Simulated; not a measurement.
# B2Sn5Rh6, r2SCAN: a self-consistent calculation at fixed positions

Program: an electronic-structure code (development build), plane waves with its own PAW datasets. The cell is strained, with displaced atoms. It was generated, and needn't be a real material.

## Input

Lengths are in Å, energies in eV and positions fractional. Keys for the starting density, mixing and convergence are left out.

```yaml
crystal:
  lattice:
    - [3.104211, 5.50573, 0.164359]
    - [-3.253287, 5.591799, -0.014041]
    - [0.151841, 0.073866, 5.558488]
  atoms:
    - { symbol: B, position: [0.011022, 0.011925, 0.46887] }
    - { symbol: Sn, position: [0.987088, 0.617816, 0.97256] }
    - { symbol: Sn, position: [0.603323, 0.391835, 0.031671] }
    - { symbol: Sn, position: [0.396455, 0.025342, 0.010744] }
    - { symbol: B, position: [0.975003, 0.994797, 0.986308] }
    - { symbol: Sn, position: [0.334043, 0.340905, 0.515091] }
    - { symbol: Sn, position: [0.707218, 0.622874, 0.561362] }
    - { symbol: Rh, position: [0.230489, 0.791199, 0.239055] }
    - { symbol: Rh, position: [0.76178, 0.014381, 0.772041] }
    - { symbol: Rh, position: [0.024715, 0.280797, 0.279836] }
    - { symbol: Rh, position: [0.268524, 0.729666, 0.719068] }
    - { symbol: Rh, position: [0.767152, 0.994668, 0.268926] }
    - { symbol: Rh, position: [0.9597, 0.214718, 0.71206] }
kpoints:
  mp_grid: { grid: [4, 3, 3], shift: [0.0, 0.5, 0.5] }
magnetization:
  spin_polarized: false
scf:
  occupations: { method: fermi_dirac, width: 0.0885 }
  lower_state_search: "off"
hamiltonian:
  pseudopotentials: { kind: paw }
  xc: r2scan
basis:
  ecutwfc: 500
```

## Result

- Free energy: -68996.6972 eV per cell, -5307.4382 eV per atom (its zero depends on the PAW datasets)
- Energy extrapolated to zero smearing: -68996.6438 eV per cell
- Valence electrons: 178
- k-points at the start of the run: 19
- Spin: not polarised

Electrons near each atom are the smooth valence density's integral over a sphere (radii in Å: B 1.15, Sn 1.40, Rh 1.40). The spheres may overlap, only waves up to 11 Å⁻¹ are summed, and the values aren't ionic charges.

| Atom | Electrons |
|---|---|
| B 1 | 4.23 |
| Sn 2 | 12.57 |
| Sn 3 | 12.58 |
| Sn 4 | 12.51 |
| B 5 | 3.89 |
| Sn 6 | 12.37 |
| Sn 7 | 12.48 |
| Rh 8 | 16.97 |
| Rh 9 | 17.34 |
| Rh 10 | 16.83 |
| Rh 11 | 16.68 |
| Rh 12 | 16.93 |
| Rh 13 | 17.44 |

Long-wave Fourier components of the smooth valence density, as its integral over the cell times exp(-iG·r), in electrons:

| h k l | d, Å | Re | Im |
|---|---|---|---|
| 0 1 0 | 5.578 | 15.7 | -3.87 |
| 0 0 1 | 5.550 | 4.23 | 3.64 |
| 1 1 0 | 5.546 | 20.5 | 2.69 |
| 1 0 0 | 5.444 | 20.3 | 3.73 |
| 1 0 1 | 4.012 | -11.0 | 0.47 |
| 0 1 -1 | 4.005 | 10.7 | 8.22 |
| 1 1 1 | 3.979 | -1.27 | 12.7 |
| 1 1 -1 | 3.869 | 1.64 | 0.54 |
| 0 1 1 | 3.867 | 4.41 | 0.92 |
| 1 0 -1 | 3.772 | 4.00 | 3.99 |
| 1 2 0 | 3.235 | -5.78 | 27.5 |
| 1 -1 0 | 3.174 | -11.6 | 18.9 |
| 2 1 0 | 3.156 | -12.2 | -20.7 |
| 1 -1 1 | 2.824 | -27.0 | -19.4 |

This state isn't known to be the ground state.
